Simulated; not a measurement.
# WGe2, r2SCAN: a self-consistent calculation at fixed positions

Program: an electronic-structure code (development build), plane waves with its own PAW datasets. The cell is a known structure type with other elements put in, then strained and with its atoms displaced. It was generated, and needn't be a real material.

## Input

Lengths are in Å, energies in eV and positions fractional. Keys for the starting density, mixing and convergence are left out.

```yaml
crystal:
  lattice:
    - [0.003555, 3.329939, -0.075135]
    - [3.40257, 0.003555, -0.071118]
    - [1.790299, 1.758912, -4.171844]
  atoms:
    - { symbol: W, position: [0.960668, 0.967407, 0.015626] }
    - { symbol: Ge, position: [0.326068, 0.318045, 0.332452] }
    - { symbol: Ge, position: [0.67211, 0.65851, 0.676644] }
kpoints:
  mp_grid: { grid: [6, 6, 5], shift: [0.0, 0.5, 0.5] }
magnetization:
  spin_polarized: false
scf:
  occupations: { method: fermi_dirac }
  lower_state_search: "off"
hamiltonian:
  pseudopotentials: { kind: paw }
  xc: r2scan
basis:
  ecutwfc: 500
```

## Result

- Free energy: -19002.5533 eV per cell, -6334.1844 eV per atom (its zero depends on the PAW datasets)
- Energy extrapolated to zero smearing: -19002.5420 eV per cell
- Valence electrons: 42
- k-points at the start of the run: 90
- Spin: not polarised

Electrons near each atom are the smooth valence density's integral over a sphere (radii in Å: W 1.40, Ge 1.40). The spheres may overlap, only waves up to 11 Å⁻¹ are summed, and the values aren't ionic charges.

| Atom | Electrons |
|---|---|
| W 1 | 12.50 |
| Ge 2 | 13.28 |
| Ge 3 | 13.22 |

Long-wave Fourier components of the smooth valence density, as its integral over the cell times exp(-iG·r), in electrons:

| h k l | d, Å | Re | Im |
|---|---|---|---|
| 0 0 1 | 4.093 | -0.86 | -0.66 |
| 0 1 1 | 3.188 | -3.11 | 0.36 |
| 1 0 1 | 3.132 | -3.50 | 1.43 |
| 0 1 0 | 3.094 | -1.98 | 0.87 |
| 1 0 0 | 3.035 | -1.84 | 1.80 |
| 1 1 1 | 2.379 | 21.5 | 2.69 |
| 1 -1 0 | 2.377 | 21.9 | -0.90 |
| 0 1 2 | 2.173 | 20.0 | 0.29 |
| 1 0 2 | 2.158 | 19.8 | -0.57 |
| 1 1 2 | 2.114 | -1.65 | 0.96 |
| 0 1 -1 | 2.086 | 18.9 | 2.77 |
| 1 0 -1 | 2.065 | 18.7 | 1.87 |
| 1 -1 1 | 2.058 | -2.67 | 0.41 |
| 1 -1 -1 | 2.053 | -3.20 | 0.87 |

This state isn't known to be the ground state.
